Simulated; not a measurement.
# V5Y, LDA +U with spin-orbit coupling: a self-consistent calculation at fixed positions

Program: an electronic-structure code (development build), plane waves with its own PAW datasets. The cell is a known structure type with other elements put in, at an estimated volume. It was generated, and needn't be a real material.

## Input

Lengths are in Å, energies in eV and positions fractional. Keys for the starting density, mixing and convergence are left out.

```yaml
crystal:
  lattice:
    - [2.497806, 4.326323, 0.0]
    - [-2.497806, 4.326323, 0.0]
    - [0.0, 0.0, 4.164719]
  atoms:
    - { symbol: V, position: [0.5, 0.5, 0.5], spin: 2, spin_axis: [0.5, 0.86603, 0.0] }
    - { symbol: V, position: [0.5, 0.0, 0.5], spin: 2, spin_axis: [0.5, 0.86603, 0.0] }
    - { symbol: V, position: [0.0, 0.5, 0.5], spin: 2, spin_axis: [0.5, 0.86603, 0.0] }
    - { symbol: "Y", position: [0.0, 0.0, 0.0] }
    - { symbol: V, position: [0.3333, 0.3334, 0.0], spin: 2, spin_axis: [0.5, 0.86603, 0.0] }
    - { symbol: V, position: [0.6666, 0.6667, 0.0], spin: 2, spin_axis: [0.5, 0.86603, 0.0] }
kpoints:
  mp_grid: { grid: [4, 4, 4], shift: [0.0, 0.0, 0.5] }
magnetization:
  noncollinear: true
  spin_orbit: true
scf:
  occupations: { method: gaussian, width: 0.179 }
hamiltonian:
  pseudopotentials: { kind: paw_fr }
  xc: lda
  hubbard:
    projectors: all-electron-ortho-atomic
    sites: [{ species: V, l: d, u_eff: 6.67 }]
basis:
  ecutwfc: 420
```

## Result

- Free energy: -18018.2310 eV per cell, -3003.0385 eV per atom (its zero depends on the PAW datasets)
- Energy extrapolated to zero smearing: -18018.2133 eV per cell
- Valence electrons: 76
- k-points at the start of the run: 40
- Spin: spinor wavefunctions
- Total spin moment of the cell: about (2.5, 1.5, 0.0) μB

Electrons near each atom are the smooth valence density's integral over a sphere (radii in Å: V 1.40, Y 1.40). The spheres may overlap, only waves up to 11 Å⁻¹ are summed, and the values aren't ionic charges. The spin moments are the program's own, under a smooth weight round each atom that overlaps its neighbours', so an atom can show some of a neighbour's spin and they needn't add up to the total.

| Atom | Electrons | Spin moment (x, y, z), μB |
|---|---|---|
| V 1 | 12.68 | 2.28, 1.37, 0.00 |
| V 2 | 12.68 | 2.29, 1.35, 0.00 |
| V 3 | 12.69 | 2.30, 1.38, 0.00 |
| Y 4 | 9.19 | -0.12, -0.07, 0.00 |
| V 5 | 12.79 | -2.34, -1.40, 0.00 |
| V 6 | 12.66 | -2.15, -1.28, 0.00 |

Eigenvalues of the Hubbard occupation matrices (spin and orbital together):

- V 1 3d: 0.04 0.05 0.06 0.06 0.09 0.10 0.85 0.87 0.90 0.91
- V 2 3d: 0.05 0.05 0.06 0.07 0.09 0.10 0.84 0.87 0.90 0.92
- V 3 3d: 0.04 0.05 0.06 0.07 0.08 0.10 0.85 0.87 0.90 0.92
- V 5 3d: 0.04 0.04 0.06 0.06 0.06 0.74 0.80 0.81 0.82 0.82
- V 6 3d: 0.05 0.05 0.07 0.08 0.08 0.12 0.86 0.89 0.89 0.90

Long-wave Fourier components of the smooth valence density, as its integral over the cell times exp(-iG·r), in electrons:

| h k l | d, Å | Re | Im |
|---|---|---|---|
| 0 1 0 | 4.326 | -13.3 | -0.06 |
| 1 0 0 | 4.326 | -13.3 | -0.09 |
| 1 1 0 | 4.326 | -13.3 | 0.08 |
| 0 0 1 | 4.165 | -2.78 | 0.00 |
| 0 1 1 | 3.000 | 5.26 | -0.07 |
| 0 1 -1 | 3.000 | 5.26 | -0.07 |
| 1 0 1 | 3.000 | 5.27 | -0.09 |
| 1 0 -1 | 3.000 | 5.27 | -0.09 |
| 1 1 1 | 3.000 | 5.26 | 0.08 |
| 1 1 -1 | 3.000 | 5.26 | 0.08 |
| 1 -1 0 | 2.498 | 11.6 | 0.02 |
| 1 2 0 | 2.498 | 11.6 | -0.02 |
| 2 1 0 | 2.498 | 11.5 | 0.00 |
| 0 2 0 | 2.163 | 16.0 | -0.04 |

This state isn't known to be the ground state.
